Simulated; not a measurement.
# Zn8As8, r2SCAN: a self-consistent calculation at fixed positions

Program: an electronic-structure code (development build), plane waves with its own PAW datasets. The cell is a known structure type with other elements put in, then strained and with its atoms displaced. It was generated, and needn't be a real material.

## Input

Lengths are in Å, energies in eV and positions fractional. Keys for the starting density, mixing and convergence are left out.

```yaml
crystal:
  lattice:
    - [5.822753, 0.005493, -0.004628]
    - [0.006838, 7.244306, 0.009199]
    - [-0.00604, 0.009644, 7.616636]
  atoms:
    - { symbol: Zn, position: [0.481557, 0.064408, 0.855263] }
    - { symbol: Zn, position: [0.09784, 0.917772, 0.38748] }
    - { symbol: Zn, position: [0.900559, 0.422495, 0.090297] }
    - { symbol: Zn, position: [0.55968, 0.641744, 0.610701] }
    - { symbol: Zn, position: [0.580262, 0.879318, 0.121491] }
    - { symbol: Zn, position: [0.925073, 0.158459, 0.595364] }
    - { symbol: Zn, position: [0.038038, 0.591721, 0.873273] }
    - { symbol: Zn, position: [0.436349, 0.395184, 0.373006] }
    - { symbol: As, position: [0.182499, 0.097629, 0.148363] }
    - { symbol: As, position: [0.357112, 0.930979, 0.587831] }
    - { symbol: As, position: [0.598875, 0.457666, 0.867218] }
    - { symbol: As, position: [0.846943, 0.563116, 0.396301] }
    - { symbol: As, position: [0.847787, 0.918091, 0.950003] }
    - { symbol: As, position: [0.67311, 0.083115, 0.395919] }
    - { symbol: As, position: [0.381742, 0.546385, 0.112643] }
    - { symbol: As, position: [0.13532, 0.379815, 0.580953] }
kpoints:
  mp_grid: { grid: [3, 3, 3], shift: [0.0, 0.5, 0.5] }
magnetization:
  spin_polarized: false
scf:
  occupations: { method: methfessel_paxton, width: 0.1482 }
  lower_state_search: "off"
hamiltonian:
  pseudopotentials: { kind: paw }
  xc: r2scan
basis:
  ecutwfc: 500
```

## Result

- Free energy: -65518.9249 eV per cell, -4094.9328 eV per atom (its zero depends on the PAW datasets)
- Energy extrapolated to zero smearing: -65518.9251 eV per cell
- Valence electrons: 216
- k-points at the start of the run: 14
- Spin: not polarised

Electrons near each atom are the smooth valence density's integral over a sphere (radii in Å: Zn 1.40, As 1.40). The spheres may overlap, only waves up to 11 Å⁻¹ are summed, and the values aren't ionic charges.

| Atom | Electrons |
|---|---|
| Zn 1 | 11.24 |
| Zn 2 | 11.62 |
| Zn 3 | 11.30 |
| Zn 4 | 11.43 |
| Zn 5 | 11.64 |
| Zn 6 | 11.87 |
| Zn 7 | 11.21 |
| Zn 8 | 11.48 |
| As 9 | 13.98 |
| As 10 | 14.38 |
| As 11 | 14.19 |
| As 12 | 14.09 |
| As 13 | 14.31 |
| As 14 | 14.24 |
| As 15 | 14.20 |
| As 16 | 14.45 |

Long-wave Fourier components of the smooth valence density, as its integral over the cell times exp(-iG·r), in electrons:

| h k l | d, Å | Re | Im |
|---|---|---|---|
| 0 0 1 | 7.617 | -6.57 | -7.21 |
| 0 1 0 | 7.244 | -2.41 | -3.90 |
| 1 0 0 | 5.823 | -7.96 | 5.88 |
| 0 1 1 | 5.256 | -7.62 | 6.33 |
| 0 1 -1 | 5.242 | -2.86 | 14.7 |
| 1 0 -1 | 4.629 | -1.32 | 10.8 |
| 1 0 1 | 4.622 | -7.16 | 4.47 |
| 1 1 0 | 4.543 | -7.71 | -12.0 |
| 1 -1 0 | 4.534 | 4.89 | 4.56 |
| 1 1 1 | 3.902 | -2.08 | 8.90 |
| 1 -1 -1 | 3.901 | 8.94 | 8.55 |
| 1 1 -1 | 3.901 | -7.64 | 17.4 |
| 1 -1 1 | 3.891 | 2.35 | -11.9 |
| 0 0 2 | 3.808 | 32.3 | -0.74 |

This state isn't known to be the ground state.
